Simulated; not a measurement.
# Rh4As4, PBE0: a self-consistent calculation at fixed positions

Program: an electronic-structure code (development build), plane waves with its own PAW datasets. The cell is strained, with displaced atoms. It was generated, and needn't be a real material.

## Input

Lengths are in Å, energies in eV and positions fractional. Keys for the starting density, mixing and convergence are left out.

```yaml
crystal:
  lattice:
    - [5.444271, -0.053048, -1.2e-05]
    - [-0.033792, 3.553368, 0.018151]
    - [-1.3e-05, 0.03042, 5.851492]
  atoms:
    - { symbol: Rh, position: [0.037536, 0.213794, 0.226731] }
    - { symbol: Rh, position: [0.414866, 0.726297, 0.711026] }
    - { symbol: Rh, position: [0.523767, 0.275239, 0.307256] }
    - { symbol: Rh, position: [0.947901, 0.753001, 0.812307] }
    - { symbol: As, position: [0.224924, 0.287177, 0.570743] }
    - { symbol: As, position: [0.278571, 0.735611, 0.07567] }
    - { symbol: As, position: [0.673942, 0.220369, 0.922745] }
    - { symbol: As, position: [0.804463, 0.742801, 0.40367] }
kpoints:
  mp_grid: { grid: [2, 4, 2], shift: [0, 0, 0] }
magnetization:
  spin_polarized: false
scf:
  occupations: { method: fermi_dirac, width: 0.0564 }
hamiltonian:
  pseudopotentials: { kind: paw }
  xc: pbe0
basis:
  ecutwfc: 420
```

## Result

The hybrid ran on the mesh above. Its free energy and density were then corrected to a 4×5×3 mesh, by adding the change that a PBE run showed between the two meshes.

- Free energy: -45047.4275 eV per cell, -5630.9284 eV per atom (its zero depends on the PAW datasets)
- Valence electrons: 128
- k-points at the start of the run: 12
- Spin: not polarised

Electrons near each atom are the smooth valence density's integral over a sphere (radii in Å: Rh 1.40, As 1.40). The spheres may overlap, only waves up to 11 Å⁻¹ are summed, and the values aren't ionic charges.

| Atom | Electrons |
|---|---|
| Rh 1 | 16.97 |
| Rh 2 | 17.18 |
| Rh 3 | 16.92 |
| Rh 4 | 16.70 |
| As 5 | 15.31 |
| As 6 | 14.77 |
| As 7 | 14.48 |
| As 8 | 14.57 |

Long-wave Fourier components of the smooth valence density, as the integral over the cell of the density times exp(-iG·r), in electrons:

| h k l | d, Å | Re | Im |
|---|---|---|---|
| 0 0 1 | 5.851 | -0.37 | -2.16 |
| 1 0 0 | 5.444 | -0.85 | -5.84 |
| 1 0 1 | 3.986 | 4.73 | -0.51 |
| 1 0 -1 | 3.985 | -0.24 | 5.31 |
| 0 1 0 | 3.553 | -2.78 | 0.76 |
| 0 1 1 | 3.051 | -17.1 | 2.87 |
| 0 1 -1 | 3.023 | 26.4 | 6.16 |
| 1 -1 0 | 3.002 | 3.86 | -1.51 |
| 1 1 0 | 2.949 | 5.01 | 10.3 |
| 0 0 2 | 2.926 | -13.8 | 8.12 |
| 2 0 0 | 2.722 | 0.38 | 6.00 |
| 1 -1 -1 | 2.680 | -25.8 | 4.73 |
| 1 -1 1 | 2.662 | -29.6 | -7.58 |
| 1 1 1 | 2.643 | 22.3 | 2.93 |

This state isn't known to be the ground state.
